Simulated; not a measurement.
# Si3SnB4, a composed functional: a self-consistent calculation at fixed positions

Program: an electronic-structure code (development build), plane waves with its own PAW datasets. The cell is a crystal's, with a point defect. It was generated, and needn't be a real material.

## Input

Lengths are in Å, energies in eV and positions fractional. Keys for the starting density, mixing and convergence are left out.

```yaml
crystal:
  lattice:
    - [5.858669, -0.018673, 0.103177]
    - [-0.009998, 3.153554, -0.028259]
    - [0.076919, -0.039346, 4.400555]
  atoms:
    - { symbol: Si, position: [0.021447, 0.245613, 0.621091] }
    - { symbol: Si, position: [0.461441, 0.754064, 0.112653] }
    - { symbol: Si, position: [0.534909, 0.264832, 0.893267] }
    - { symbol: Sn, position: [0.969434, 0.753139, 0.382971] }
    - { symbol: B, position: [0.187349, 0.264508, 0.121] }
    - { symbol: B, position: [0.328715, 0.745546, 0.625707] }
    - { symbol: B, position: [0.680462, 0.25229, 0.371448] }
    - { symbol: B, position: [0.822525, 0.749132, 0.879501] }
kpoints:
  mp_grid: { grid: [3, 6, 4], shift: [0.0, 0.5, 0.0] }
magnetization:
  spin_polarized: false
scf:
  occupations: { method: cold, width: 0.2808 }
  lower_state_search: "off"
hamiltonian:
  pseudopotentials: { kind: paw }
  xc: { exchange: { rpbe: 0.62, pbe: 0.38 }, correlation: lda }
basis:
  ecutwfc: 420
```

## Result

- Free energy: -8657.2047 eV per cell, -1082.1506 eV per atom (its zero depends on the PAW datasets)
- Energy extrapolated to zero smearing: -8657.2071 eV per cell
- Valence electrons: 38
- k-points at the start of the run: 36
- Spin: not polarised

Electrons near each atom are the smooth valence density's integral over a sphere (radii in Å: Si 1.40, Sn 1.40, B 1.15). The spheres may overlap, only waves up to 11 Å⁻¹ are summed, and the values aren't ionic charges.

| Atom | Electrons |
|---|---|
| Si 1 | 5.48 |
| Si 2 | 4.74 |
| Si 3 | 4.70 |
| Sn 4 | 13.76 |
| B 5 | 2.89 |
| B 6 | 2.71 |
| B 7 | 2.82 |
| B 8 | 2.88 |

Long-wave Fourier components of the smooth valence density, as its integral over the cell times exp(-iG·r), in electrons:

| h k l | d, Å | Re | Im |
|---|---|---|---|
| 1 0 0 | 5.856 | 8.64 | 1.80 |
| 0 0 1 | 4.398 | -5.81 | -5.61 |
| 1 0 1 | 3.577 | -7.57 | -6.15 |
| 1 0 -1 | 3.459 | -9.03 | 3.66 |
| 0 1 0 | 3.153 | -0.10 | 7.18 |
| 2 0 0 | 2.928 | 7.11 | 2.98 |
| 1 -1 0 | 2.783 | 1.46 | -6.46 |
| 1 1 0 | 2.769 | -0.98 | 6.67 |
| 0 1 -1 | 2.584 | -3.20 | -4.66 |
| 0 1 1 | 2.541 | 2.67 | -4.76 |
| 2 0 1 | 2.478 | -4.38 | -5.47 |
| 2 0 -1 | 2.399 | -4.19 | 1.91 |
| 1 -1 1 | 2.387 | -2.99 | 3.55 |
| 1 1 1 | 2.345 | 2.90 | -3.50 |

This state isn't known to be the ground state.
